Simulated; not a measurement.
# Hf2Ag2K, r2SCAN: a self-consistent calculation at fixed positions

Program: an electronic-structure code (development build), plane waves with its own PAW datasets. The cell is a known structure type with other elements put in, then strained and with its atoms displaced. It was generated, and needn't be a real material.

## Input

Lengths are in Å, energies in eV and positions fractional. Keys for the starting density, mixing and convergence are left out.

```yaml
crystal:
  lattice:
    - [-0.003694, 4.707444, 0.01332]
    - [4.726309, -0.003694, -0.002072]
    - [2.363726, 2.33633, -5.522477]
  atoms:
    - { symbol: Hf, position: [0.367161, 0.368194, 0.290535] }
    - { symbol: Hf, position: [0.634193, 0.638226, 0.746093] }
    - { symbol: Ag, position: [0.7807, 0.213503, 0.525375] }
    - { symbol: Ag, position: [0.248314, 0.752965, 0.472239] }
    - { symbol: K, position: [0.995915, 0.986385, 0.967875] }
kpoints:
  mp_grid: { grid: [4, 4, 3], shift: [0.5, 0.5, 0.0] }
magnetization:
  spin_polarized: false
scf:
  occupations: { method: fermi_dirac }
  lower_state_search: "off"
hamiltonian:
  pseudopotentials: { kind: paw }
  xc: r2scan
basis:
  ecutwfc: 500
```

## Result

- Free energy: -48211.6604 eV per cell, -9642.3321 eV per atom (its zero depends on the PAW datasets)
- Energy extrapolated to zero smearing: -48211.5704 eV per cell
- Valence electrons: 99
- k-points at the start of the run: 24
- Spin: not polarised

Electrons near each atom are the smooth valence density's integral over a sphere (radii in Å: Hf 1.40, Ag 1.40, K 1.40). The spheres may overlap, only waves up to 11 Å⁻¹ are summed, and the values aren't ionic charges.

| Atom | Electrons |
|---|---|
| Hf 1 | 24.03 |
| Hf 2 | 23.92 |
| Ag 3 | 18.40 |
| Ag 4 | 18.39 |
| K 5 | 7.92 |

Long-wave Fourier components of the smooth valence density, as its integral over the cell times exp(-iG·r), in electrons:

| h k l | d, Å | Re | Im |
|---|---|---|---|
| 0 0 1 | 5.528 | -32.0 | 1.90 |
| 0 1 1 | 4.347 | -19.4 | 5.68 |
| 0 1 0 | 4.345 | -17.3 | 1.52 |
| 1 0 0 | 4.340 | -18.3 | -0.02 |
| 1 0 1 | 4.322 | -28.6 | 5.36 |
| 1 -1 0 | 3.338 | 16.6 | 5.47 |
| 1 1 1 | 3.333 | 15.1 | -4.10 |
| 1 0 -1 | 2.910 | 34.3 | 2.07 |
| 0 1 2 | 2.908 | 26.8 | -5.35 |
| 0 1 -1 | 2.905 | 25.9 | 1.42 |
| 1 0 2 | 2.894 | 42.5 | -5.39 |
| 1 -1 -1 | 2.863 | 24.1 | -6.72 |
| 1 1 0 | 2.858 | 25.1 | 0.98 |
| 1 -1 1 | 2.852 | 21.8 | -3.08 |

This state isn't known to be the ground state.
